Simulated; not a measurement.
# WBr6, PBE with spin-orbit coupling: a self-consistent calculation at fixed positions

Program: an electronic-structure code (development build), plane waves with its own PAW datasets. The cell is a known structure type with other elements put in, at an estimated volume. It was generated, and needn't be a real material.

## Input

Lengths are in Å, energies in eV and positions fractional. Keys for the starting density, mixing and convergence are left out.

```yaml
crystal:
  lattice:
    - [3.188392, 5.522453, 0.0]
    - [-3.188392, 5.522453, 0.0]
    - [-3.188392, 1.840814, 5.823738]
  atoms:
    - { symbol: W, position: [0.0, 0.0, 0.0], spin: 1, spin_axis: [-0.46276, 0.26718, 0.84526] }
    - { symbol: Br, position: [0.375, 0.84, 0.24] }
    - { symbol: Br, position: [0.785, 0.135, 0.24] }
    - { symbol: Br, position: [0.08, 0.545, 0.24] }
    - { symbol: Br, position: [0.625, 0.16, 0.76] }
    - { symbol: Br, position: [0.215, 0.865, 0.76] }
    - { symbol: Br, position: [0.92, 0.455, 0.76] }
kpoints:
  mp_grid: { grid: [4, 4, 3], shift: [0.0, 0.5, 0.5] }
magnetization:
  noncollinear: true
  spin_orbit: true
scf:
  occupations: { method: fermi_dirac }
hamiltonian:
  pseudopotentials: { kind: paw_fr }
  xc: pbe
basis:
  ecutwfc: 420
```

## Result

- Free energy: -27112.9574 eV per cell, -3873.2796 eV per atom (its zero depends on the PAW datasets)
- Energy extrapolated to zero smearing: -27112.9545 eV per cell
- Valence electrons: 56
- k-points at the start of the run: 24
- Spin: spinor wavefunctions, with every site's spin moment under 0.01 μB

Electrons near each atom are the smooth valence density's integral over a sphere (radii in Å: W 1.40, Br 1.40). The spheres may overlap, only waves up to 11 Å⁻¹ are summed, and the values aren't ionic charges.

| Atom | Electrons |
|---|---|
| W 1 | 12.87 |
| Br 2 | 6.19 |
| Br 3 | 6.19 |
| Br 4 | 6.19 |
| Br 5 | 6.19 |
| Br 6 | 6.19 |
| Br 7 | 6.19 |

Long-wave Fourier components of the smooth valence density, as its integral over the cell times exp(-iG·r), in electrons:

| h k l | d, Å | Re | Im |
|---|---|---|---|
| 0 0 1 | 5.824 | 13.5 | 0.00 |
| 0 1 1 | 5.266 | 14.9 | 0.00 |
| 1 0 0 | 5.266 | 14.9 | 0.00 |
| 1 1 0 | 5.266 | 14.9 | 0.00 |
| 0 1 0 | 4.668 | 12.5 | 0.00 |
| 1 0 -1 | 4.668 | 12.5 | 0.00 |
| 1 1 1 | 4.668 | 12.5 | 0.00 |
| 1 1 -1 | 3.426 | 6.83 | 0.00 |
| 0 1 2 | 3.426 | 6.83 | 0.00 |
| 1 0 1 | 3.426 | 6.83 | 0.00 |
| 1 -1 -1 | 3.188 | -1.13 | 0.00 |
| 1 2 1 | 3.188 | -1.13 | 0.00 |
| 2 1 0 | 3.188 | -1.13 | 0.00 |
| 0 1 -1 | 2.953 | 5.01 | 0.00 |

This state isn't known to be the ground state.
